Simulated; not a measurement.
# Se6K3Cs, B3LYP: a self-consistent calculation at fixed positions

Program: an electronic-structure code (development build), plane waves with its own PAW datasets. The cell is a crystal's, with a point defect. It was generated, and needn't be a real material.

## Input

Lengths are in Å, energies in eV and positions fractional. Keys for the starting density, mixing and convergence are left out.

```yaml
crystal:
  lattice:
    - [3.885616, 5.256311, -0.007025]
    - [3.878178, -5.250814, -0.005242]
    - [0.012306, 0.001322, -7.779464]
  atoms:
    - { symbol: Se, position: [0.090247, 0.399747, 0.010239] }
    - { symbol: Se, position: [0.918198, 0.574662, 0.496523] }
    - { symbol: Se, position: [0.581077, 0.911718, 0.009246] }
    - { symbol: Se, position: [0.400576, 0.086464, 0.514573] }
    - { symbol: K, position: [0.564976, 0.424304, 0.136832] }
    - { symbol: K, position: [0.415317, 0.571402, 0.656882] }
    - { symbol: Cs, position: [0.092865, 0.886101, 0.872581] }
    - { symbol: K, position: [0.907382, 0.113559, 0.360354] }
    - { symbol: Se, position: [0.809398, 0.196384, 0.835494] }
    - { symbol: Se, position: [0.19919, 0.753945, 0.325708] }
kpoints:
  mp_grid: { grid: [2, 2, 1], shift: [0, 0, 0] }
magnetization:
  spin_polarized: false
scf:
  occupations: { method: cold, width: 0.0263 }
hamiltonian:
  pseudopotentials: { kind: paw }
  xc: b3lyp
total_charge: -1
basis:
  ecutwfc: 420
```

## Result

The hybrid ran on the mesh above. Its free energy and density were then corrected to a 3×3×3 mesh, by adding the change that a BLYP run showed between the two meshes.

- Free energy: -43195.1890 eV per cell, -4319.5189 eV per atom (its zero depends on the PAW datasets)
- Valence electrons: 133
- k-points at the start of the run: 4
- Spin: not polarised

Electrons near each atom are the smooth valence density's integral over a sphere (radii in Å: Se 1.40, K 1.40, Cs 1.40). The spheres may overlap, only waves up to 11 Å⁻¹ are summed, and the values aren't ionic charges.

| Atom | Electrons |
|---|---|
| Se 1 | 15.13 |
| Se 2 | 15.14 |
| Se 3 | 15.08 |
| Se 4 | 15.00 |
| K 5 | 7.84 |
| K 6 | 7.84 |
| Cs 7 | 6.77 |
| K 8 | 7.84 |
| Se 9 | 15.09 |
| Se 10 | 15.04 |

Long-wave Fourier components of the smooth valence density, as its integral over the cell times exp(-iG·r), in electrons:

| h k l | d, Å | Re | Im |
|---|---|---|---|
| 0 0 1 | 7.779 | 1.64 | -1.45 |
| 1 0 0 | 6.248 | 8.74 | -2.82 |
| 0 1 0 | 6.240 | 2.65 | -1.79 |
| 1 -1 0 | 5.254 | -36.9 | 6.46 |
| 1 0 1 | 4.878 | -13.2 | 10.0 |
| 0 1 1 | 4.873 | 15.1 | -7.30 |
| 1 0 -1 | 4.865 | 9.56 | 14.0 |
| 0 1 -1 | 4.862 | -10.4 | -14.4 |
| 1 -1 1 | 4.354 | -6.47 | 41.8 |
| 1 -1 -1 | 4.353 | 11.2 | 37.3 |
| 0 0 2 | 3.890 | 32.4 | 15.2 |
| 1 1 0 | 3.882 | -3.30 | 0.95 |
| 1 1 1 | 3.478 | 2.88 | -1.11 |
| 1 1 -1 | 3.469 | -1.90 | -0.34 |

This state isn't known to be the ground state.
